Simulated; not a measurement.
# CB2TbNi2, PBE: a self-consistent calculation at fixed positions

Program: an electronic-structure code (development build), plane waves with its own PAW datasets. The cell is a slab in vacuum. It was generated, and needn't be a real material.

## Input

Lengths are in Å, energies in eV and positions fractional. Keys for the starting density, mixing and convergence are left out.

```yaml
crystal:
  lattice:
    - [5.847343, 0.0, 0.0]
    - [1.050515, -3.513699, 0.0]
    - [0.0, 0.0, 13.784331]
  atoms:
    - { symbol: C, position: [0.060121, 0.956134, 0.088759] }
    - { symbol: B, position: [0.82193, 0.084075, 0.132459] }
    - { symbol: B, position: [0.341532, 0.827355, 0.059127] }
    - { symbol: Tb, position: [0.181898, 0.40584, 0.215313] }
    - { symbol: Ni, position: [0.532893, 0.223106, 0.029326] }
    - { symbol: Ni, position: [0.631161, 0.655937, 0.158563] }
kpoints:
  mp_grid: { grid: [3, 5, 1], shift: [0.0, 0.0, 0.0] }
magnetization:
  spin_polarized: false
scf:
  occupations: { method: gaussian, width: 0.1323 }
  lower_state_search: "off"
hamiltonian:
  pseudopotentials: { kind: paw }
  xc: pbe
basis:
  ecutwfc: 420
```

## Result

- Free energy: -22177.4543 eV per cell, -3696.2424 eV per atom (its zero depends on the PAW datasets)
- Energy extrapolated to zero smearing: -22177.2532 eV per cell
- Valence electrons: 65
- k-points at the start of the run: 8
- Spin: not polarised

Electrons near each atom are the smooth valence density's integral over a sphere (radii in Å: C 1.06, B 1.15, Tb 1.40, Ni 1.38). The spheres may overlap, only waves up to 11 Å⁻¹ are summed, and the values aren't ionic charges.

| Atom | Electrons |
|---|---|
| C 1 | 3.93 |
| B 2 | 3.16 |
| B 3 | 2.86 |
| Tb 4 | 16.86 |
| Ni 5 | 17.49 |
| Ni 6 | 17.64 |

Long-wave Fourier components of the smooth valence density, as its integral over the cell times exp(-iG·r), in electrons:

| h k l | d, Å | Re | Im |
|---|---|---|---|
| 0 0 1 | 13.784 | 39.1 | -41.3 |
| 0 0 2 | 6.892 | -3.18 | -36.5 |
| 1 0 0 | 5.602 | -17.7 | -0.07 |
| 1 0 1 | 5.190 | -20.8 | 9.08 |
| 1 0 -1 | 5.190 | -15.0 | 1.09 |
| 0 0 3 | 4.595 | -12.6 | -5.30 |
| 1 0 2 | 4.347 | -9.32 | 18.0 |
| 1 0 -2 | 4.347 | -20.4 | -1.64 |
| 1 0 3 | 3.553 | 4.34 | 8.83 |
| 1 0 -3 | 3.553 | -18.2 | -13.7 |
| 0 1 0 | 3.514 | -11.6 | -8.03 |
| 1 1 0 | 3.455 | -8.86 | 6.22 |
| 0 0 4 | 3.446 | 6.23 | 7.53 |
| 0 1 1 | 3.405 | 0.23 | 6.34 |

This state isn't known to be the ground state.
